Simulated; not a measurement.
# Pb6Pt2, r2SCAN with spin-orbit coupling: a self-consistent calculation at fixed positions

Program: an electronic-structure code (development build), plane waves with its own PAW datasets. The cell is a known structure type with other elements put in, at an estimated volume. It was generated, and needn't be a real material.

## Input

Lengths are in Å, energies in eV and positions fractional. Keys for the starting density, mixing and convergence are left out.

```yaml
crystal:
  lattice:
    - [6.255756, 0.0, 0.0]
    - [3.127878, -5.451445, 0.0]
    - [2.018415, 0.0, -5.963136]
  atoms:
    - { symbol: Pb, position: [0.419, 0.656, 0.228] }
    - { symbol: Pb, position: [0.925, 0.656, 0.772] }
    - { symbol: Pb, position: [0.581, 0.344, 0.772] }
    - { symbol: Pb, position: [0.075, 0.344, 0.228] }
    - { symbol: Pt, position: [0.167, 0.666, 0.0] }
    - { symbol: Pt, position: [0.833, 0.334, 0.0] }
    - { symbol: Pb, position: [0.233, 0.0, 0.774] }
    - { symbol: Pb, position: [0.767, 0.0, 0.226] }
kpoints:
  mp_grid: { grid: [4, 4, 3], shift: [0.0, 0.5, 0.0] }
magnetization:
  noncollinear: true
  spin_orbit: true
scf:
  occupations: { method: fermi_dirac }
hamiltonian:
  pseudopotentials: { kind: paw_fr }
  xc: r2scan
basis:
  ecutwfc: 500
```

## Result

- Free energy: -96342.9829 eV per cell, -12042.8729 eV per atom (its zero depends on the PAW datasets)
- Energy extrapolated to zero smearing: -96342.9180 eV per cell
- Valence electrons: 120
- k-points at the start of the run: 16
- Spin: spinor wavefunctions, with every site's spin moment under 0.01 μB

Electrons near each atom are the smooth valence density's integral over a sphere (radii in Å: Pb 1.40, Pt 1.40). The spheres may overlap, only waves up to 11 Å⁻¹ are summed, and the values aren't ionic charges.

| Atom | Electrons |
|---|---|
| Pb 1 | 12.35 |
| Pb 2 | 12.35 |
| Pb 3 | 12.35 |
| Pb 4 | 12.35 |
| Pt 5 | 17.92 |
| Pt 6 | 17.92 |
| Pb 7 | 12.32 |
| Pb 8 | 12.32 |

Long-wave Fourier components of the smooth valence density, as its integral over the cell times exp(-iG·r), in electrons:

| h k l | d, Å | Re | Im |
|---|---|---|---|
| 0 0 1 | 5.963 | 41.2 | 0.00 |
| 0 1 0 | 5.451 | -18.0 | 0.00 |
| 1 0 0 | 5.206 | 17.8 | 0.00 |
| 1 1 0 | 5.206 | 17.8 | 0.00 |
| 1 0 1 | 4.619 | 15.8 | 0.00 |
| 1 1 1 | 4.619 | 15.8 | 0.00 |
| 0 1 1 | 4.024 | -13.7 | 0.00 |
| 0 1 -1 | 4.024 | -13.7 | 0.00 |
| 1 0 -1 | 3.468 | 11.8 | 0.00 |
| 1 1 -1 | 3.468 | 11.8 | 0.00 |
| 1 2 0 | 3.098 | -21.6 | 0.00 |
| 1 -1 0 | 3.098 | -21.6 | 0.00 |
| 2 1 1 | 3.075 | 18.1 | 0.00 |
| 0 0 2 | 2.982 | -21.1 | 0.00 |

This state isn't known to be the ground state.
